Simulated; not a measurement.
# Zn2Sc2, r2SCAN: a self-consistent calculation at fixed positions

Program: an electronic-structure code (development build), plane waves with its own PAW datasets. The cell is a known structure type with other elements put in, at an estimated volume, with no exact symmetry. It was generated, and needn't be a real material.

## Input

Lengths are in Å, energies in eV and positions fractional. Keys for the starting density, mixing and convergence are left out.

```yaml
crystal:
  lattice:
    - [6.58807932, 0.00059383, -0.01142752]
    - [0.00029642, 3.29337646, -0.00946439]
    - [-0.00571376, -0.00946439, 3.29720992]
  atoms:
    - { symbol: Zn, position: [0.251589, 0.479815, 0.509904] }
    - { symbol: Zn, position: [0.745066, 0.487003, 0.491318] }
    - { symbol: Sc, position: [0.00089, 0.969137, 0.02784] }
    - { symbol: Sc, position: [0.497385, 0.985874, 5.4e-05] }
kpoints:
  mp_grid: { grid: [3, 6, 6], shift: [0.5, 0.5, 0.0] }
magnetization:
  spin_polarized: false
scf:
  occupations: { method: cold, width: 0.0122 }
  lower_state_search: "off"
hamiltonian:
  pseudopotentials: { kind: paw }
  xc: r2scan
basis:
  ecutwfc: 500
```

## Result

- Free energy: -10934.1165 eV per cell, -2733.5291 eV per atom (its zero depends on the PAW datasets)
- Energy extrapolated to zero smearing: -10934.1164 eV per cell
- Valence electrons: 46
- k-points at the start of the run: 54
- Spin: not polarised

Electrons near each atom are the smooth valence density's integral over a sphere (radii in Å: Zn 1.40, Sc 1.40). The spheres may overlap, only waves up to 11 Å⁻¹ are summed, and the values aren't ionic charges.

| Atom | Electrons |
|---|---|
| Zn 1 | 11.45 |
| Zn 2 | 11.43 |
| Sc 3 | 9.46 |
| Sc 4 | 9.46 |

Long-wave Fourier components of the smooth valence density, as its integral over the cell times exp(-iG·r), in electrons:

| h k l | d, Å | Re | Im |
|---|---|---|---|
| 1 0 0 | 6.588 | -0.46 | -0.21 |
| 0 0 1 | 3.297 | -4.38 | -1.13 |
| 2 0 0 | 3.294 | -4.30 | -0.23 |
| 0 1 0 | 3.293 | -4.37 | 0.05 |
| 1 0 -1 | 2.953 | -0.73 | 0.93 |
| 1 1 0 | 2.946 | -0.11 | 0.51 |
| 1 -1 0 | 2.946 | 0.62 | -0.85 |
| 1 0 1 | 2.944 | 1.23 | -1.20 |
| 0 1 -1 | 2.337 | 23.7 | 3.74 |
| 2 0 -1 | 2.334 | 24.0 | 1.31 |
| 2 1 0 | 2.329 | 23.8 | 3.26 |
| 2 -1 0 | 2.329 | 23.9 | -2.45 |
| 2 0 1 | 2.326 | 23.9 | -0.49 |
| 0 1 1 | 2.323 | 23.9 | 1.95 |

This state isn't known to be the ground state.
